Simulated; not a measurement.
# H8Pt2Na4Mg2Pb2Li4, PBE: a self-consistent calculation at fixed positions

Program: an electronic-structure code (development build), plane waves with its own PAW datasets. The cell is a stack of two films. It was generated, and needn't be a real material.

## Input

Lengths are in Å, energies in eV and positions fractional. Keys for the starting density, mixing and convergence are left out.

```yaml
crystal:
  lattice:
    - [4.914203, 0.026657, -0.037969]
    - [2.365357, 4.466619, 0.090449]
    - [-0.133102, 0.433005, 17.610983]
  atoms:
    - { symbol: H, position: [0.084703, 0.393848, 0.079441] }
    - { symbol: H, position: [0.703788, 0.022429, 0.331396] }
    - { symbol: H, position: [0.930962, 0.243378, 0.18739] }
    - { symbol: H, position: [0.550398, 0.863282, 0.443554] }
    - { symbol: H, position: [0.378286, 0.797729, 0.181322] }
    - { symbol: H, position: [0.976219, 0.452804, 0.440931] }
    - { symbol: H, position: [0.534518, 0.955267, 0.077146] }
    - { symbol: H, position: [0.153177, 0.602445, 0.330816] }
    - { symbol: Pt, position: [0.237399, 0.109672, 0.126926] }
    - { symbol: Pt, position: [0.855015, 0.746933, 0.382144] }
    - { symbol: Na, position: [0.888269, 0.747205, 0.191895] }
    - { symbol: Na, position: [0.491893, 0.379726, 0.44768] }
    - { symbol: Na, position: [0.550557, 0.466511, 0.064363] }
    - { symbol: Na, position: [0.193936, 0.073089, 0.321119] }
    - { symbol: Mg, position: [0.996184, 0.68481, 0.726749] }
    - { symbol: Mg, position: [0.348754, 0.002928, 0.944517] }
    - { symbol: Pb, position: [0.349179, 0.004495, 0.616165] }
    - { symbol: Pb, position: [0.665399, 0.332873, 0.835093] }
    - { symbol: Li, position: [0.013967, 0.668631, 0.569805] }
    - { symbol: Li, position: [0.34171, 0.999966, 0.780049] }
    - { symbol: Li, position: [0.660106, 0.342327, 0.676302] }
    - { symbol: Li, position: [0.999716, 0.68176, 0.88928] }
kpoints:
  mp_grid: { grid: [4, 4, 1], shift: [0.0, 0.0, 0.0] }
magnetization:
  spin_polarized: false
scf:
  occupations: { method: gaussian, width: 0.1187 }
  lower_state_search: "off"
hamiltonian:
  pseudopotentials: { kind: paw }
  xc: pbe
basis:
  ecutwfc: 420
```

## Result

- Free energy: -59602.5202 eV per cell, -2709.2055 eV per atom (its zero depends on the PAW datasets)
- Energy extrapolated to zero smearing: -59602.5052 eV per cell
- Valence electrons: 140
- k-points at the start of the run: 10
- Spin: not polarised

Electrons near each atom are the smooth valence density's integral over a sphere (radii in Å: H 0.66, Pt 1.40, Na 1.40, Mg 1.40, Pb 1.40, Li 1.40). The spheres may overlap, only waves up to 11 Å⁻¹ are summed, and the values aren't ionic charges.

| Atom | Electrons |
|---|---|
| H 1 | 0.83 |
| H 2 | 0.83 |
| H 3 | 0.66 |
| H 4 | 0.66 |
| H 5 | 0.71 |
| H 6 | 0.71 |
| H 7 | 0.74 |
| H 8 | 0.73 |
| Pt 9 | 17.49 |
| Pt 10 | 17.50 |
| Na 11 | 8.24 |
| Na 12 | 8.24 |
| Na 13 | 8.26 |
| Na 14 | 8.24 |
| Mg 15 | 8.79 |
| Mg 16 | 8.72 |
| Pb 17 | 12.05 |
| Pb 18 | 12.06 |
| Li 19 | 2.49 |
| Li 20 | 2.65 |
| Li 21 | 2.61 |
| Li 22 | 2.57 |

Long-wave Fourier components of the smooth valence density, as its integral over the cell times exp(-iG·r), in electrons:

| h k l | d, Å | Re | Im |
|---|---|---|---|
| 0 0 1 | 17.594 | 1.51 | -9.80 |
| 0 0 2 | 8.797 | -6.36 | 1.09 |
| 0 0 3 | 5.864 | -0.95 | -23.2 |
| 0 1 0 | 4.450 | 13.9 | 3.32 |
| 0 0 4 | 4.398 | -37.6 | 4.39 |
| 0 1 1 | 4.365 | 7.91 | -21.9 |
| 1 0 0 | 4.328 | -1.94 | -9.22 |
| 1 1 0 | 4.275 | -19.8 | -6.04 |
| 0 1 -1 | 4.264 | -2.24 | -7.41 |
| 1 0 -1 | 4.239 | -4.71 | 3.20 |
| 1 0 1 | 4.168 | -11.3 | -18.9 |
| 1 1 1 | 4.165 | 5.04 | -3.29 |
| 1 1 -1 | 4.144 | 10.8 | -30.9 |
| 0 1 2 | 4.051 | -9.59 | -17.7 |

This state isn't known to be the ground state.
